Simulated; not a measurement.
# Ta4O10, PBE: a self-consistent calculation at fixed positions

Program: an electronic-structure code (development build), plane waves with its own PAW datasets. The cell is strained, with displaced atoms. It was generated, and needn't be a real material.

## Input

Lengths are in Å, energies in eV and positions fractional. Keys for the starting density, mixing and convergence are left out.

```yaml
crystal:
  lattice:
    - [6.38306576, 2.39484277, -0.01598707]
    - [6.39938462, -2.43782883, -0.03892857]
    - [1.38465674, -0.02990037, -5.28722049]
  atoms:
    - { symbol: Ta, position: [0.39369583, 0.88571023, 0.74187475] }
    - { symbol: Ta, position: [0.0982208, 0.62665929, 0.76939837] }
    - { symbol: Ta, position: [0.61207628, 0.10898585, 0.25671681] }
    - { symbol: Ta, position: [0.89789251, 0.38554278, 0.23076535] }
    - { symbol: O, position: [0.09470283, 0.90403676, 0.7424178] }
    - { symbol: O, position: [0.89688489, 0.09828601, 0.25394378] }
    - { symbol: O, position: [0.42977828, 0.34121287, 0.01132623] }
    - { symbol: O, position: [0.65417792, 0.56808873, 0.48996399] }
    - { symbol: O, position: [0.556027, 0.66769909, 0.98093081] }
    - { symbol: O, position: [0.34456126, 0.43073352, 0.50630082] }
    - { symbol: O, position: [0.73621757, 0.86286326, 0.64849143] }
    - { symbol: O, position: [0.13816553, 0.25847225, 0.86400957] }
    - { symbol: O, position: [0.27840902, 0.13024108, 0.35115391] }
    - { symbol: O, position: [0.86165371, 0.73515388, 0.14525114] }
kpoints:
  mp_grid: { grid: [4, 4, 4], shift: [0.5, 0.5, 0.5] }
magnetization:
  spin_polarized: false
scf:
  occupations: { method: fermi_dirac, width: 0.0361 }
  lower_state_search: "off"
hamiltonian:
  pseudopotentials: { kind: paw }
  xc: pbe
basis:
  ecutwfc: 420
```

## Result

- Free energy: -45414.2453 eV per cell, -3243.8747 eV per atom (its zero depends on the PAW datasets)
- Energy extrapolated to zero smearing: -45414.2453 eV per cell
- Valence electrons: 112
- k-points at the start of the run: 32
- Spin: not polarised

Electrons near each atom are the smooth valence density's integral over a sphere (radii in Å: Ta 1.40, O 0.95). The spheres may overlap, only waves up to 11 Å⁻¹ are summed, and the values aren't ionic charges.

| Atom | Electrons |
|---|---|
| Ta 1 | 13.02 |
| Ta 2 | 12.43 |
| Ta 3 | 12.80 |
| Ta 4 | 12.24 |
| O 5 | 5.84 |
| O 6 | 5.82 |
| O 7 | 6.06 |
| O 8 | 5.91 |
| O 9 | 6.17 |
| O 10 | 5.87 |
| O 11 | 5.86 |
| O 12 | 5.83 |
| O 13 | 5.83 |
| O 14 | 5.85 |

Long-wave Fourier components of the smooth valence density, as its integral over the cell times exp(-iG·r), in electrons:

| h k l | d, Å | Re | Im |
|---|---|---|---|
| 1 1 0 | 6.176 | -11.3 | 0.44 |
| 0 0 1 | 5.281 | 1.36 | -0.07 |
| 1 1 1 | 4.648 | -0.34 | 0.58 |
| 0 1 0 | 4.506 | 0.60 | 0.88 |
| 1 0 0 | 4.494 | -1.02 | 0.20 |
| 0 1 1 | 3.616 | -27.5 | 0.06 |
| 1 1 -1 | 3.584 | -1.67 | -1.00 |
| 1 0 1 | 3.575 | 25.3 | -0.32 |
| 1 0 -1 | 3.288 | -18.0 | -0.65 |
| 0 1 -1 | 3.266 | 20.6 | -0.52 |
| 1 2 0 | 3.140 | 2.67 | 0.40 |
| 2 1 0 | 3.128 | 2.52 | 0.72 |
| 2 2 0 | 3.088 | -26.8 | 0.61 |
| 2 2 1 | 3.027 | -1.10 | -0.76 |

This state isn't known to be the ground state.
